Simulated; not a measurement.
# Ge2Zr2S2, a composed functional: a self-consistent calculation at fixed positions

Program: an electronic-structure code (development build), plane waves with its own PAW datasets. The cell is a known structure type with other elements put in, then strained and with its atoms displaced. It was generated, and needn't be a real material.

## Input

Lengths are in Å, energies in eV and positions fractional. Keys for the starting density, mixing and convergence are left out.

```yaml
crystal:
  lattice:
    - [3.627123, -0.035379, 0.009234]
    - [-0.035379, 3.57859, -0.02044]
    - [0.02062, -0.045645, 7.954486]
  atoms:
    - { symbol: Ge, position: [0.994902, 0.975762, 0.021006] }
    - { symbol: Ge, position: [0.510968, 0.512311, 0.000541] }
    - { symbol: Zr, position: [0.979843, 0.506305, 0.272701] }
    - { symbol: Zr, position: [0.508419, 0.990212, 0.725725] }
    - { symbol: S, position: [0.008367, 0.482341, 0.613412] }
    - { symbol: S, position: [0.506163, 0.009361, 0.400106] }
kpoints:
  mp_grid: { grid: [5, 5, 3], shift: [0.5, 0.0, 0.5] }
magnetization:
  spin_polarized: false
scf:
  occupations: { method: methfessel_paxton, width: 0.09 }
  lower_state_search: "off"
hamiltonian:
  pseudopotentials: { kind: paw }
  xc: { exchange: { slater: 0.88, b88: 0.12 }, correlation: pbe }
basis:
  ecutwfc: 420
```

## Result

- Free energy: -18222.3974 eV per cell, -3037.0662 eV per atom (its zero depends on the PAW datasets)
- Energy extrapolated to zero smearing: -18222.3972 eV per cell
- Valence electrons: 64
- k-points at the start of the run: 38
- Spin: not polarised

Electrons near each atom are the smooth valence density's integral over a sphere (radii in Å: Ge 1.40, Zr 1.40, S 1.32). The spheres may overlap, only waves up to 11 Å⁻¹ are summed, and the values aren't ionic charges.

| Atom | Electrons |
|---|---|
| Ge 1 | 13.35 |
| Ge 2 | 13.32 |
| Zr 3 | 10.12 |
| Zr 4 | 10.05 |
| S 5 | 5.38 |
| S 6 | 5.38 |

Long-wave Fourier components of the smooth valence density, as its integral over the cell times exp(-iG·r), in electrons:

| h k l | d, Å | Re | Im |
|---|---|---|---|
| 0 0 1 | 7.954 | 14.7 | -1.44 |
| 0 0 2 | 3.977 | 8.69 | -3.26 |
| 1 0 0 | 3.627 | -0.01 | 2.33 |
| 0 1 0 | 3.578 | -0.10 | 2.58 |
| 1 0 1 | 3.306 | 0.89 | -9.58 |
| 1 0 -1 | 3.294 | -0.53 | 11.3 |
| 0 1 -1 | 3.277 | -0.60 | -5.22 |
| 0 1 1 | 3.249 | -0.23 | 10.4 |
| 1 0 2 | 2.686 | -0.86 | -3.39 |
| 0 1 -2 | 2.675 | -0.29 | 2.65 |
| 1 0 -2 | 2.673 | -0.44 | 3.42 |
| 0 0 3 | 2.651 | 23.0 | -3.70 |
| 0 1 2 | 2.645 | 0.28 | 0.22 |
| 1 -1 0 | 2.572 | 4.25 | -0.97 |

This state isn't known to be the ground state.
